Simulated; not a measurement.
# Cu2Br4Se8, a composed functional: a self-consistent calculation at fixed positions

Program: an electronic-structure code (development build), plane waves with its own PAW datasets. The cell is a known structure type with other elements put in, at an estimated volume. It was generated, and needn't be a real material.

## Input

Lengths are in Å, energies in eV and positions fractional. Keys for the starting density, mixing and convergence are left out.

```yaml
crystal:
  lattice:
    - [0.0, 5.548571, 5.548571]
    - [5.548571, 0.0, 5.548571]
    - [5.548571, 5.548571, 0.0]
  atoms:
    - { symbol: Cu, position: [0.0, 0.0, 0.0] }
    - { symbol: Cu, position: [0.25, 0.25, 0.25] }
    - { symbol: Br, position: [0.625, 0.625, 0.625] }
    - { symbol: Br, position: [0.125, 0.625, 0.625] }
    - { symbol: Br, position: [0.625, 0.625, 0.125] }
    - { symbol: Br, position: [0.625, 0.125, 0.625] }
    - { symbol: Se, position: [0.383, 0.383, 0.383] }
    - { symbol: Se, position: [0.399, 0.867, 0.867] }
    - { symbol: Se, position: [0.383, 0.383, 0.851] }
    - { symbol: Se, position: [0.867, 0.399, 0.867] }
    - { symbol: Se, position: [0.851, 0.383, 0.383] }
    - { symbol: Se, position: [0.867, 0.867, 0.867] }
    - { symbol: Se, position: [0.383, 0.851, 0.383] }
    - { symbol: Se, position: [0.867, 0.867, 0.399] }
kpoints:
  mp_grid: { grid: [3, 3, 3], shift: [0.0, 0.0, 0.0] }
magnetization:
  spin_polarized: false
scf:
  occupations: { method: fermi_dirac }
  lower_state_search: "off"
hamiltonian:
  pseudopotentials: { kind: paw }
  xc: { exchange: { slater: 0.46, rpbe: 0.54 }, correlation: lda }
basis:
  ecutwfc: 420
```

## Result

- Free energy: -67910.7534 eV per cell, -4850.7681 eV per atom (its zero depends on the PAW datasets)
- Energy extrapolated to zero smearing: -67910.5239 eV per cell
- Valence electrons: 194
- k-points at the start of the run: 4
- Spin: not polarised

Electrons near each atom are the smooth valence density's integral over a sphere (radii in Å: Cu 1.40, Br 1.40, Se 1.40). The spheres may overlap, only waves up to 11 Å⁻¹ are summed, and the values aren't ionic charges.

| Atom | Electrons |
|---|---|
| Cu 1 | 18.32 |
| Cu 2 | 18.32 |
| Br 3 | 6.03 |
| Br 4 | 6.03 |
| Br 5 | 6.03 |
| Br 6 | 6.03 |
| Se 7 | 14.88 |
| Se 8 | 14.88 |
| Se 9 | 14.88 |
| Se 10 | 14.88 |
| Se 11 | 14.88 |
| Se 12 | 14.88 |
| Se 13 | 14.88 |
| Se 14 | 14.88 |

Long-wave Fourier components of the smooth valence density, as its integral over the cell times exp(-iG·r), in electrons:

| h k l | d, Å | Re | Im |
|---|---|---|---|
| 0 0 1 | 6.407 | 3.66 | -3.66 |
| 0 1 0 | 6.407 | 3.66 | -3.66 |
| 1 0 0 | 6.407 | 3.66 | -3.66 |
| 1 1 1 | 6.407 | 3.66 | 3.66 |
| 0 1 -1 | 3.923 | 33.1 | 0.00 |
| 1 0 -1 | 3.923 | 33.1 | 0.00 |
| 1 1 2 | 3.923 | 33.1 | 0.00 |
| 1 2 1 | 3.923 | 33.1 | 0.00 |
| 1 -1 0 | 3.923 | 33.1 | 0.00 |
| 2 1 1 | 3.923 | 33.1 | 0.00 |
| 0 1 2 | 3.346 | 18.2 | 18.2 |
| 0 2 1 | 3.346 | 18.2 | 18.2 |
| 1 0 2 | 3.346 | 18.2 | 18.2 |
| 1 1 -1 | 3.346 | 18.2 | -18.2 |

This state isn't known to be the ground state.
